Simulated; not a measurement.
# Nd2Co2SiC, r2SCAN: a self-consistent calculation at fixed positions

Program: an electronic-structure code (development build), plane waves with its own PAW datasets. The cell is strained, with displaced atoms. It was generated, and needn't be a real material.

## Input

Lengths are in Å, energies in eV and positions fractional. Keys for the starting density, mixing and convergence are left out.

```yaml
crystal:
  lattice:
    - [-1.919121, 2.984193, 4.381324]
    - [3.947728, 0.030054, 0.028348]
    - [1.965162, 3.030754, -4.392624]
  atoms:
    - { symbol: Nd, position: [0.317757, 0.800652, 0.693687] }
    - { symbol: Nd, position: [0.698702, 0.206595, 0.291976] }
    - { symbol: Co, position: [0.791972, 0.477642, 0.795555] }
    - { symbol: Co, position: [0.224512, 0.526438, 0.206261] }
    - { symbol: Si, position: [0.985006, 0.991279, 0.009589] }
    - { symbol: C, position: [0.507609, 0.511453, 0.496766] }
kpoints:
  mp_grid: { grid: [4, 5, 4], shift: [0.5, 0.5, 0.5] }
magnetization:
  spin_polarized: false
scf:
  occupations: { method: fermi_dirac }
  lower_state_search: standard
hamiltonian:
  pseudopotentials: { kind: paw }
  xc: r2scan
basis:
  ecutwfc: 500
```

## Result

- Free energy: -25841.2743 eV per cell, -4306.8791 eV per atom (its zero depends on the PAW datasets)
- Energy extrapolated to zero smearing: -25840.8988 eV per cell
- Valence electrons: 70
- k-points at the start of the run: 40
- Spin: not polarised

Electrons near each atom are the smooth valence density's integral over a sphere (radii in Å: Nd 1.40, Co 1.39, Si 1.40, C 1.06). The spheres may overlap, only waves up to 11 Å⁻¹ are summed, and the values aren't ionic charges.

| Atom | Electrons |
|---|---|
| Nd 1 | 11.57 |
| Nd 2 | 11.57 |
| Co 3 | 17.42 |
| Co 4 | 17.41 |
| Si 5 | 3.58 |
| C 6 | 4.11 |

Long-wave Fourier components of the smooth valence density, as its integral over the cell times exp(-iG·r), in electrons:

| h k l | d, Å | Re | Im |
|---|---|---|---|
| 0 0 1 | 4.975 | 1.44 | -0.57 |
| 1 0 0 | 4.957 | -1.87 | 0.49 |
| 1 0 -1 | 4.401 | 20.2 | 0.23 |
| 0 1 0 | 3.621 | -23.7 | 0.56 |
| 1 -1 -1 | 3.582 | -22.5 | 0.65 |
| 0 1 1 | 3.323 | -14.0 | -0.41 |
| 1 -1 0 | 3.277 | -20.0 | 0.92 |
| 1 0 1 | 3.007 | -5.70 | 1.17 |
| 1 1 0 | 2.665 | 10.1 | -0.71 |
| 0 1 -1 | 2.646 | 1.87 | -0.66 |
| 1 0 -2 | 2.641 | 15.7 | -1.31 |
| 1 -1 -2 | 2.639 | 6.52 | -0.78 |
| 2 0 -1 | 2.633 | 11.3 | -1.35 |
| 2 -1 -1 | 2.611 | 3.60 | -0.35 |

This state isn't known to be the ground state.
